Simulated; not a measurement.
# Si4S4, a composed functional: a self-consistent calculation at fixed positions

Program: an electronic-structure code (development build), plane waves with its own PAW datasets. The cell is a known structure type with other elements put in, at an estimated volume. It was generated, and needn't be a real material.

## Input

Lengths are in Å, energies in eV and positions fractional. Keys for the starting density, mixing and convergence are left out.

```yaml
crystal:
  lattice:
    - [1.771888, 3.068999, 0.0]
    - [-1.771888, 3.068999, 0.0]
    - [0.0, 0.0, 15.321767]
  atoms:
    - { symbol: Si, position: [0.33333, 0.33334, 0.17] }
    - { symbol: Si, position: [0.66666, 0.66667, 0.67] }
    - { symbol: Si, position: [0.33333, 0.33334, 0.33] }
    - { symbol: Si, position: [0.66667, 0.66667, 0.83] }
    - { symbol: S, position: [0.33333, 0.33334, 0.6] }
    - { symbol: S, position: [0.66666, 0.66667, 0.1] }
    - { symbol: S, position: [0.33333, 0.33334, 0.9] }
    - { symbol: S, position: [0.66667, 0.66667, 0.4] }
kpoints:
  mp_grid: { grid: [6, 6, 2], shift: [0.0, 0.0, 0.5] }
magnetization:
  spin_polarized: false
scf:
  occupations: { method: cold, width: 0.0807 }
  lower_state_search: "off"
hamiltonian:
  pseudopotentials: { kind: paw }
  xc: { exchange: { rpbe: 0.88, rpw86: 0.12 }, correlation: lyp }
basis:
  ecutwfc: 420
```

## Result

- Free energy: -6193.4969 eV per cell, -774.1871 eV per atom (its zero depends on the PAW datasets)
- Energy extrapolated to zero smearing: -6193.4971 eV per cell
- Valence electrons: 40
- k-points at the start of the run: 7
- Spin: not polarised

Electrons near each atom are the smooth valence density's integral over a sphere (radii in Å: Si 1.40, S 1.32). The spheres may overlap, only waves up to 11 Å⁻¹ are summed, and the values aren't ionic charges.

| Atom | Electrons |
|---|---|
| Si 1 | 3.39 |
| Si 2 | 3.39 |
| Si 3 | 3.39 |
| Si 4 | 3.39 |
| S 5 | 5.43 |
| S 6 | 5.43 |
| S 7 | 5.43 |
| S 8 | 5.43 |

Long-wave Fourier components of the smooth valence density, as the integral over the cell of the density times exp(-iG·r), in electrons:

| h k l | d, Å | Re | Im |
|---|---|---|---|
| 0 0 2 | 7.661 | -0.45 | 0.00 |
| 0 0 4 | 3.830 | -14.2 | 0.00 |
| 0 1 0 | 3.069 | -7.63 | 0.00 |
| 1 0 0 | 3.069 | -7.63 | 0.00 |
| 1 1 0 | 3.069 | -7.63 | 0.00 |
| 0 1 1 | 3.009 | 2.20 | 0.00 |
| 0 1 -1 | 3.009 | -2.20 | 0.00 |
| 1 0 1 | 3.009 | 2.20 | 0.00 |
| 1 0 -1 | 3.009 | -2.20 | 0.00 |
| 1 1 1 | 3.009 | -2.20 | 0.00 |
| 1 1 -1 | 3.009 | 2.20 | 0.00 |
| 0 1 2 | 2.849 | -0.53 | 0.00 |
| 0 1 -2 | 2.849 | -0.53 | 0.00 |
| 1 0 2 | 2.849 | -0.53 | 0.00 |

This state isn't known to be the ground state.
